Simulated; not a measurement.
# Li4Co2Sn2S8, a composed functional: a self-consistent calculation at fixed positions

Program: an electronic-structure code (development build), plane waves with its own PAW datasets. The cell matches entry 4342512 of the Crystallography Open Database, at 1.042 times its volume per atom.

## Input

Lengths are in Å, energies in eV and positions fractional. Keys for the starting density, mixing and convergence are left out.

```yaml
crystal:
  lattice:
    - [6.43018311, 0.0, 0.0]
    - [0.0, 6.81052815, 0.0]
    - [0.00168276, 0.0, 8.04928521]
  atoms:
    - { symbol: Li, position: [0.296, 0.1626, 0.447] }
    - { symbol: Li, position: [0.796, 0.8374, 0.947] }
    - { symbol: Li, position: [0.308, 0.66, 0.207] }
    - { symbol: Li, position: [0.808, 0.34, 0.707] }
    - { symbol: Co, position: [0.7995, 0.32729, 0.2065] }
    - { symbol: Co, position: [0.2995, 0.67271, 0.7065] }
    - { symbol: Sn, position: [0.29901, 0.17253, 0.95221] }
    - { symbol: Sn, position: [0.79901, 0.82747, 0.45221] }
    - { symbol: S, position: [0.4287, 0.3297, 0.1985] }
    - { symbol: S, position: [0.9287, 0.6703, 0.6985] }
    - { symbol: S, position: [0.9231, 0.183, 0.9564] }
    - { symbol: S, position: [0.4231, 0.817, 0.4564] }
    - { symbol: S, position: [0.4177, 0.837, 0.9502] }
    - { symbol: S, position: [0.9177, 0.163, 0.4502] }
    - { symbol: S, position: [0.424, 0.342, 0.7082] }
    - { symbol: S, position: [0.924, 0.658, 0.2082] }
kpoints:
  mp_grid: { grid: [3, 3, 3], shift: [0.5, 0.0, 0.0] }
magnetization:
  spin_polarized: false
scf:
  occupations: { method: fermi_dirac }
  lower_state_search: "off"
hamiltonian:
  pseudopotentials: { kind: paw }
  xc: { exchange: pbe, correlation: pbe }
basis:
  ecutwfc: 420
```

## Result

- Free energy: -30345.0336 eV per cell, -1896.5646 eV per atom (its zero depends on the PAW datasets)
- Energy extrapolated to zero smearing: -30344.6567 eV per cell
- Valence electrons: 122
- k-points at the start of the run: 10
- Spin: not polarised

Electrons near each atom are the smooth valence density's integral over a sphere (radii in Å: Li 1.40, Co 1.39, Sn 1.40, S 1.32). The spheres may overlap, only waves up to 11 Å⁻¹ are summed, and the values aren't ionic charges.

| Atom | Electrons |
|---|---|
| Li 1 | 2.75 |
| Li 2 | 2.75 |
| Li 3 | 2.85 |
| Li 4 | 2.85 |
| Co 5 | 16.33 |
| Co 6 | 16.33 |
| Sn 7 | 12.38 |
| Sn 8 | 12.38 |
| S 9 | 5.36 |
| S 10 | 5.36 |
| S 11 | 5.35 |
| S 12 | 5.35 |
| S 13 | 5.35 |
| S 14 | 5.35 |
| S 15 | 5.33 |
| S 16 | 5.33 |

Long-wave Fourier components of the smooth valence density, as its integral over the cell times exp(-iG·r), in electrons:

| h k l | d, Å | Re | Im |
|---|---|---|---|
| 0 1 0 | 6.811 | -4.47 | 0.00 |
| 0 1 1 | 5.199 | -17.7 | -22.3 |
| 0 1 -1 | 5.199 | 17.7 | -22.3 |
| 1 0 1 | 5.024 | 25.1 | -18.7 |
| 1 0 -1 | 5.023 | -31.9 | -0.60 |
| 1 1 0 | 4.676 | 7.39 | -2.68 |
| 1 -1 0 | 4.676 | -7.39 | 2.68 |
| 1 1 1 | 4.043 | -11.6 | -7.13 |
| 1 -1 1 | 4.043 | -11.6 | -7.13 |
| 1 1 -1 | 4.043 | 4.82 | -12.3 |
| 1 -1 -1 | 4.043 | 4.82 | -12.3 |
| 0 0 2 | 4.025 | -8.19 | -3.08 |
| 0 1 2 | 3.465 | 31.8 | 20.7 |
| 0 1 -2 | 3.465 | 31.8 | -20.7 |

This state isn't known to be the ground state.
